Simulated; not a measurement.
# O2RbEr, LDA +U: a self-consistent calculation at fixed positions

Program: an electronic-structure code (development build), plane waves with its own PAW datasets. The cell is a crystal's, with a point defect. It was generated, and needn't be a real material.

## Input

Lengths are in Å, energies in eV and positions fractional. Keys for the starting density, mixing and convergence are left out.

```yaml
crystal:
  lattice:
    - [3.505898, -0.00985, 0.026157]
    - [-1.761479, 3.023752, 0.013941]
    - [-1.706764, 1.06968, 6.323512]
  symmetry: { detect: false, time_reversal: true }
  atoms:
    - { symbol: O, position: [0.21043, 0.764252, 0.68112] }
    - { symbol: O, position: [0.768616, 0.244595, 0.296099] }
    - { symbol: Rb, position: [0.524633, 0.521603, 0.485292] }
    - { symbol: Er, position: [0.037012, 0.013926, 0.00553], spin: 3.0 }
kpoints:
  mp_grid: { grid: [6, 6, 3], shift: [0.5, 0.0, 0.5] }
magnetization:
  spin_polarized: true
scf:
  occupations: { method: fermi_dirac }
  lower_state_search: standard
hamiltonian:
  pseudopotentials: { kind: paw }
  xc: lda
  hubbard:
    projectors: all-electron-ortho-atomic
    sites: [{ species: Er, l: f, u: 7.54, j: 0.63 }]
basis:
  ecutwfc: 420
```

## Result

- Free energy: -16142.1096 eV per cell, -4035.5274 eV per atom (its zero depends on the PAW datasets)
- Energy extrapolated to zero smearing: -16142.0951 eV per cell
- Valence electrons: 43
- k-points at the start of the run: 54
- Spin: collinear
- Total spin moment of the cell: about 3.0 μB

Electrons near each atom are the smooth valence density's integral over a sphere (radii in Å: O 0.95, Rb 1.40, Er 1.40). The spheres may overlap, only waves up to 11 Å⁻¹ are summed, and the values aren't ionic charges. The spin moments are the program's own, from other spheres that don't overlap.

| Atom | Electrons | Spin moment, μB |
|---|---|---|
| O 1 | 5.46 | -0.06 |
| O 2 | 5.50 | -0.04 |
| Rb 3 | 7.88 | -0.01 |
| Er 4 | 19.61 | 3.01 |

Eigenvalues of the Hubbard occupation matrices (spin up; spin down):

- Er 4 4f: 1.00 1.00 1.00 1.00 1.00 1.00 1.00; 0.01 0.01 0.02 1.00 1.00 1.00 1.00

Long-wave Fourier components of the smooth valence density, as the integral over the cell of the density times exp(-iG·r), in electrons:

| h k l | d, Å | Re | Im |
|---|---|---|---|
| 0 0 1 | 6.326 | 7.88 | -1.63 |
| 0 0 2 | 3.163 | 12.2 | -1.21 |
| 1 -1 -1 | 2.999 | 11.0 | -1.11 |
| 1 0 0 | 2.997 | 11.3 | -2.54 |
| 0 1 0 | 2.973 | 10.5 | -0.71 |
| 1 -1 0 | 2.898 | 9.43 | -2.89 |
| 0 1 1 | 2.892 | 9.54 | -2.23 |
| 1 0 -1 | 2.863 | 8.92 | -3.65 |
| 1 0 1 | 2.576 | 22.6 | -2.64 |
| 1 -1 -2 | 2.554 | 23.0 | -1.96 |
| 0 1 -1 | 2.526 | 22.9 | -2.10 |
| 0 1 2 | 2.384 | 13.4 | -1.52 |
| 1 -1 1 | 2.377 | 13.0 | -1.70 |
| 1 0 -2 | 2.340 | 12.7 | -1.31 |

This state isn't known to be the ground state. An open f shell has many self-consistent states, and a run often ends in a higher one.
